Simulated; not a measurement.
# HfC3O3, r2SCAN: a self-consistent calculation at fixed positions

Program: an electronic-structure code (development build), plane waves with its own PAW datasets. The system is an isolated atom, molecule or cluster in a periodic box.

## Input

Lengths are in Å, energies in eV and positions fractional. Keys for the starting density, mixing and convergence are left out.

```yaml
crystal:
  lattice:
    - [16.438858, 0.0, 0.0]
    - [0.0, 16.438858, 0.0]
    - [0.0, 0.0, 16.438858]
  atoms:
    - { symbol: Hf, position: [0.5, 0.5, 0.5] }
    - { symbol: C, position: [0.644574671, 0.5, 0.559393705] }
    - { symbol: O, position: [0.70928321, 0.5, 0.585977061] }
    - { symbol: C, position: [0.427712665, 0.625205337, 0.559393705] }
    - { symbol: O, position: [0.395358395, 0.681244576, 0.585977061] }
    - { symbol: C, position: [0.427712665, 0.374794663, 0.559393705] }
    - { symbol: O, position: [0.395358395, 0.318755424, 0.585977061] }
kpoints:
  mp_grid: { grid: [1, 1, 1], shift: [0.0, 0.0, 0.0] }
magnetization:
  spin_polarized: false
scf:
  occupations: { method: fermi_dirac }
  lower_state_search: "off"
hamiltonian:
  pseudopotentials: { kind: paw }
  xc: r2scan
basis:
  ecutwfc: 500
```

## Result

- Free energy: -18183.2238 eV per cell, -2597.6034 eV per atom (its zero depends on the PAW datasets)
- Energy extrapolated to zero smearing: -18183.0446 eV per cell
- Valence electrons: 56
- k-points at the start of the run: 1
- Spin: not polarised

Electrons near each atom are the smooth valence density's integral over a sphere (radii in Å: Hf 1.40, C 1.06, O 0.95). The spheres may overlap, only waves up to 11 Å⁻¹ are summed, and the values aren't ionic charges.

| Atom | Electrons |
|---|---|
| Hf 1 | 23.70 |
| C 2 | 4.70 |
| O 3 | 5.99 |
| C 4 | 4.70 |
| O 5 | 5.99 |
| C 6 | 4.70 |
| O 7 | 5.99 |

Long-wave Fourier components of the smooth valence density, as its integral over the cell times exp(-iG·r), in electrons:

| h k l | d, Å | Re | Im |
|---|---|---|---|
| 0 0 1 | 16.439 | -51.7 | 13.6 |
| 0 1 0 | 16.439 | -45.8 | 0.00 |
| 1 0 0 | 16.439 | -45.8 | -1.88 |
| 0 1 1 | 11.624 | 42.9 | -9.01 |
| 0 1 -1 | 11.624 | 42.9 | 9.01 |
| 1 0 1 | 11.624 | 43.8 | -7.39 |
| 1 0 -1 | 11.624 | 42.0 | 10.6 |
| 1 1 0 | 11.624 | 37.6 | -3.36 |
| 1 -1 0 | 11.624 | 37.6 | -3.36 |
| 1 1 1 | 9.491 | -34.1 | 8.24 |
| 1 1 -1 | 9.491 | -37.3 | -2.47 |
| 1 -1 1 | 9.491 | -34.1 | 8.24 |
| 1 -1 -1 | 9.491 | -37.3 | -2.47 |
| 0 0 2 | 8.219 | 40.4 | -23.0 |

This state isn't known to be the ground state.
